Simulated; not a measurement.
# NS2Cl6Sb, a composed functional: a self-consistent calculation at fixed positions

Program: an electronic-structure code (development build), plane waves with its own PAW datasets. The cell is strained, with displaced atoms. It was generated, and needn't be a real material.

## Input

Lengths are in Å, energies in eV and positions fractional. Keys for the starting density, mixing and convergence are left out.

```yaml
crystal:
  lattice:
    - [0.014176, 0.043228, 7.134772]
    - [4.658181, -4.152136, 3.552325]
    - [4.660614, 4.1715, -3.53368]
  atoms:
    - { symbol: "N", position: [0.997612, 0.507353, 0.501476] }
    - { symbol: S, position: [0.1809, 0.321748, 0.681374] }
    - { symbol: S, position: [0.822309, 0.677432, 0.328223] }
    - { symbol: Cl, position: [0.288302, 0.710805, 0.292187] }
    - { symbol: Cl, position: [0.70689, 0.295944, 0.704784] }
    - { symbol: Sb, position: [0.006855, 0.003902, 0.003751] }
    - { symbol: Cl, position: [0.232654, 0.177335, 0.175675] }
    - { symbol: Cl, position: [0.23955, 0.822658, 0.823424] }
    - { symbol: Cl, position: [0.748243, 0.173094, 0.17761] }
    - { symbol: Cl, position: [0.771061, 0.821718, 0.822107] }
kpoints:
  mp_grid: { grid: [4, 3, 3], shift: [0.0, 0.0, 0.5] }
magnetization:
  spin_polarized: false
scf:
  occupations: { method: fermi_dirac }
  lower_state_search: "off"
hamiltonian:
  pseudopotentials: { kind: paw }
  xc: { exchange: { rpw86: 0.56, b88: 0.44 }, correlation: lyp }
basis:
  ecutwfc: 420
```

## Result

- Free energy: -15280.4197 eV per cell, -1528.0420 eV per atom (its zero depends on the PAW datasets)
- Energy extrapolated to zero smearing: -15280.4195 eV per cell
- Valence electrons: 74
- k-points at the start of the run: 19
- Spin: not polarised

Electrons near each atom are the smooth valence density's integral over a sphere (radii in Å: N 1.02, S 1.32, Cl 1.28, Sb 1.40). The spheres may overlap, only waves up to 11 Å⁻¹ are summed, and the values aren't ionic charges.

| Atom | Electrons |
|---|---|
| N 1 | 5.47 |
| S 2 | 5.71 |
| S 3 | 6.01 |
| Cl 4 | 6.18 |
| Cl 5 | 6.16 |
| Sb 6 | 13.20 |
| Cl 7 | 6.24 |
| Cl 8 | 6.22 |
| Cl 9 | 6.17 |
| Cl 10 | 6.20 |

Long-wave Fourier components of the smooth valence density, as its integral over the cell times exp(-iG·r), in electrons:

| h k l | d, Å | Re | Im |
|---|---|---|---|
| 0 0 1 | 6.238 | 11.3 | -0.07 |
| 0 1 0 | 6.213 | 11.5 | 0.03 |
| 1 1 0 | 5.676 | 11.2 | -0.05 |
| 1 0 -1 | 5.654 | 11.1 | -1.07 |
| 1 0 0 | 5.461 | 19.1 | -0.51 |
| 1 1 -1 | 5.397 | 18.7 | -0.41 |
| 0 1 1 | 4.659 | 21.2 | -1.22 |
| 0 1 -1 | 4.183 | 21.2 | 0.13 |
| 2 1 -1 | 3.567 | 11.2 | -1.40 |
| 1 1 1 | 3.554 | 13.2 | -0.83 |
| 1 -1 -1 | 3.535 | 13.0 | -0.06 |
| 1 2 0 | 3.527 | 13.2 | -0.67 |
| 1 0 -2 | 3.526 | 13.0 | -0.18 |
| 1 0 1 | 3.387 | 2.93 | -0.69 |

This state isn't known to be the ground state.
